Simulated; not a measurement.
# TbGa2Ni3, LDA: a self-consistent calculation at fixed positions

Program: an electronic-structure code (development build), plane waves with its own PAW datasets. The cell is a known structure type with other elements put in, at an estimated volume. It was generated, and needn't be a real material.

## Input

Lengths are in Å, energies in eV and positions fractional. Keys for the starting density, mixing and convergence are left out.

```yaml
crystal:
  lattice:
    - [5.7345014, 0.0, 0.0]
    - [-2.8672507, 4.96622891, 0.0]
    - [0.0, 0.0, 3.10369347]
  atoms:
    - { symbol: Tb, position: [0.0, 0.0, 0.0], spin: 6, spin_axis: [0.0, 0.0, 1.0] }
    - { symbol: Ga, position: [0.3333, 0.6667, 0.0] }
    - { symbol: Ga, position: [0.6666, 0.3333, 0.0] }
    - { symbol: Ni, position: [0.5, 0.0, 0.5], spin: -2, spin_axis: [0.0, 0.0, 1.0] }
    - { symbol: Ni, position: [0.5, 0.5, 0.5], spin: 2, spin_axis: [0.0, 0.0, 1.0] }
    - { symbol: Ni, position: [0.0, 0.5, 0.5], spin: -2, spin_axis: [0.0, 0.0, 1.0] }
kpoints:
  mp_grid: { grid: [4, 4, 6], shift: [0.0, 0.0, 0.0] }
magnetization:
  noncollinear: true
  spin_orbit: false
scf:
  occupations: { method: gaussian, width: 0.0228 }
hamiltonian:
  pseudopotentials: { kind: paw }
  xc: lda
basis:
  ecutwfc: 420
```

## Result

- Free energy: -34469.6453 eV per cell, -5744.9409 eV per atom (its zero depends on the PAW datasets)
- Energy extrapolated to zero smearing: -34469.6418 eV per cell
- Valence electrons: 99
- k-points at the start of the run: 40
- Spin: spinor wavefunctions
- Total spin moment of the cell: about (0.0, 0.0, 6.3) μB

Electrons near each atom are the smooth valence density's integral over a sphere (radii in Å: Tb 1.40, Ga 1.40, Ni 1.38). The spheres may overlap, only waves up to 11 Å⁻¹ are summed, and the values aren't ionic charges. The spin moments are the program's own, under a smooth weight round each atom that overlaps its neighbours', so an atom can show some of a neighbour's spin and they needn't add up to the total.

| Atom | Electrons | Spin moment (x, y, z), μB |
|---|---|---|
| Tb 1 | 16.73 | 0.00, 0.00, 5.67 |
| Ga 2 | 12.79 | 0.00, 0.00, 0.01 |
| Ga 3 | 12.79 | 0.00, 0.00, 0.01 |
| Ni 4 | 17.95 | 0.00, 0.00, 0.07 |
| Ni 5 | 17.95 | 0.00, 0.00, 0.06 |
| Ni 6 | 17.95 | 0.00, 0.00, 0.07 |

Long-wave Fourier components of the smooth valence density, as its integral over the cell times exp(-iG·r), in electrons:

| h k l | d, Å | Re | Im |
|---|---|---|---|
| 0 1 0 | 4.966 | -12.0 | 0.00 |
| 1 0 0 | 4.966 | -12.0 | 0.00 |
| 1 -1 0 | 4.966 | -12.0 | 0.00 |
| 0 0 1 | 3.104 | -11.2 | 0.00 |
| 1 1 0 | 2.867 | 15.5 | 0.01 |
| 1 -2 0 | 2.867 | 15.5 | 0.01 |
| 2 -1 0 | 2.867 | 15.5 | 0.01 |
| 0 1 1 | 2.632 | 14.6 | 0.00 |
| 0 1 -1 | 2.632 | 14.6 | 0.00 |
| 1 0 1 | 2.632 | 14.6 | 0.00 |
| 1 0 -1 | 2.632 | 14.6 | 0.00 |
| 1 -1 1 | 2.632 | 14.6 | 0.00 |
| 1 -1 -1 | 2.632 | 14.6 | 0.00 |
| 0 2 0 | 2.483 | 38.4 | 0.00 |

This state isn't known to be the ground state. An open f shell has many self-consistent states, and a run often ends in a higher one.
